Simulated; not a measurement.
# Cu5Y, HSE06: a self-consistent calculation at fixed positions

Program: an electronic-structure code (development build), plane waves with its own PAW datasets. The cell is strained, with displaced atoms. It was generated, and needn't be a real material.

## Input

Lengths are in Å, energies in eV and positions fractional. Keys for the starting density, mixing and convergence are left out.

```yaml
crystal:
  lattice:
    - [4.98549, 0.008767, 0.027138]
    - [-2.485153, 4.311558, 0.000593]
    - [0.022215, 0.013387, 4.124223]
  atoms:
    - { symbol: Cu, position: [0.503054, 0.000573, 0.511199] }
    - { symbol: Cu, position: [0.503845, 0.511913, 0.490442] }
    - { symbol: Cu, position: [0.999422, 0.492342, 0.497512] }
    - { symbol: Cu, position: [0.337355, 0.675073, 0.00388] }
    - { symbol: Cu, position: [0.681257, 0.341843, 0.993613] }
    - { symbol: "Y", position: [0.995034, 0.01239, 0.002147] }
kpoints:
  mp_grid: { grid: [3, 3, 3], shift: [0, 0, 0] }
magnetization:
  spin_polarized: false
scf:
  occupations: { method: fermi_dirac }
hamiltonian:
  pseudopotentials: { kind: paw }
  xc: hse06
basis:
  ecutwfc: 420
```

## Result

The hybrid ran on the mesh above. Its free energy and density were then corrected to a 4×4×5 mesh, by adding the change that a PBE run showed between the two meshes.

- Free energy: -36972.9036 eV per cell, -6162.1506 eV per atom (its zero depends on the PAW datasets)
- Valence electrons: 106
- k-points at the start of the run: 14
- Spin: not polarised

Electrons near each atom are the smooth valence density's integral over a sphere (radii in Å: Cu 1.40, Y 1.40). The spheres may overlap, only waves up to 11 Å⁻¹ are summed, and the values aren't ionic charges.

| Atom | Electrons |
|---|---|
| Cu 1 | 18.85 |
| Cu 2 | 18.84 |
| Cu 3 | 18.86 |
| Cu 4 | 18.81 |
| Cu 5 | 18.80 |
| Y 6 | 8.83 |

Long-wave Fourier components of the smooth valence density, as its integral over the cell times exp(-iG·r), in electrons:

| h k l | d, Å | Re | Im |
|---|---|---|---|
| 1 0 0 | 4.324 | -24.9 | 1.94 |
| 0 1 0 | 4.316 | -25.9 | 0.69 |
| 1 -1 0 | 4.311 | -26.9 | 2.75 |
| 0 0 1 | 4.124 | -9.26 | 0.08 |
| 1 0 1 | 3.003 | 5.18 | -0.24 |
| 0 1 1 | 2.991 | 6.00 | 1.96 |
| 1 -1 1 | 2.989 | 5.16 | -2.85 |
| 0 1 -1 | 2.972 | 4.24 | -1.86 |
| 1 -1 -1 | 2.971 | 3.44 | 0.89 |
| 1 0 -1 | 2.966 | 6.78 | 0.78 |
| 1 1 0 | 2.496 | 17.1 | -4.84 |
| 2 -1 0 | 2.493 | 17.2 | -1.41 |
| 1 -2 0 | 2.488 | 17.2 | -0.72 |
| 2 0 0 | 2.162 | 26.2 | 0.81 |

This state isn't known to be the ground state.
